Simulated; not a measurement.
# CeIn3Tl3Eu, a composed functional: a self-consistent calculation at fixed positions

Program: an electronic-structure code (development build), plane waves with its own PAW datasets. The cell is a stack of two films. It was generated, and needn't be a real material.

## Input

Lengths are in Å, energies in eV and positions fractional. Keys for the starting density, mixing and convergence are left out.

```yaml
crystal:
  lattice:
    - [4.641603, -0.007804, -0.002979]
    - [0.007804, -4.51401, 0.016264]
    - [-0.006625, -0.036165, 9.767218]
  atoms:
    - { symbol: Ce, position: [0.355551, 0.973941, 0.325822] }
    - { symbol: In, position: [0.866613, 0.506994, 0.34325] }
    - { symbol: In, position: [0.84959, 0.016636, 0.105161] }
    - { symbol: In, position: [0.354944, 0.479361, 0.103983] }
    - { symbol: Tl, position: [0.885809, 0.695081, 0.622825] }
    - { symbol: Tl, position: [0.393546, 0.684359, 0.820928] }
    - { symbol: Tl, position: [0.379546, 0.20415, 0.620194] }
    - { symbol: Eu, position: [0.895656, 0.15266, 0.841263] }
kpoints:
  mp_grid: { grid: [4, 4, 2], shift: [0.5, 0.0, 0.0] }
magnetization:
  spin_polarized: false
scf:
  occupations: { method: methfessel_paxton, width: 0.0249 }
  lower_state_search: "off"
hamiltonian:
  pseudopotentials: { kind: paw }
  xc:
    exchange: { pbe: { weight: 1.0, kappa: 0.457, mu: 0.2004 } }
    correlation: lyp
basis:
  ecutwfc: 420
```

## Result

- Free energy: -66100.2884 eV per cell, -8262.5360 eV per atom (its zero depends on the PAW datasets)
- Energy extrapolated to zero smearing: -66100.2882 eV per cell
- Valence electrons: 107
- k-points at the start of the run: 16
- Spin: not polarised

Electrons near each atom are the smooth valence density's integral over a sphere (radii in Å: Ce 1.40, In 1.40, Tl 1.40, Eu 1.40). The spheres may overlap, only waves up to 11 Å⁻¹ are summed, and the values aren't ionic charges.

| Atom | Electrons |
|---|---|
| Ce 1 | 9.42 |
| In 2 | 11.59 |
| In 3 | 11.67 |
| In 4 | 11.54 |
| Tl 5 | 11.46 |
| Tl 6 | 11.51 |
| Tl 7 | 11.47 |
| Eu 8 | 14.96 |

Long-wave Fourier components of the smooth valence density, as its integral over the cell times exp(-iG·r), in electrons:

| h k l | d, Å | Re | Im |
|---|---|---|---|
| 0 0 1 | 9.767 | 3.97 | 6.32 |
| 0 0 2 | 4.883 | -14.3 | -3.98 |
| 1 0 0 | 4.642 | 4.59 | 3.18 |
| 0 1 0 | 4.514 | 0.57 | -2.51 |
| 1 0 -1 | 4.194 | 0.12 | 0.01 |
| 1 0 1 | 4.190 | 0.40 | 1.10 |
| 0 1 1 | 4.109 | 5.55 | -0.05 |
| 0 1 -1 | 4.086 | 3.83 | -7.99 |
| 1 0 -2 | 3.367 | 4.24 | -5.05 |
| 1 0 2 | 3.362 | -4.53 | 5.53 |
| 0 1 2 | 3.327 | -1.10 | -2.22 |
| 0 1 -2 | 3.303 | 0.29 | -2.43 |
| 0 0 3 | 3.256 | -0.83 | -4.56 |
| 1 1 0 | 3.241 | 4.74 | 3.61 |

This state isn't known to be the ground state.
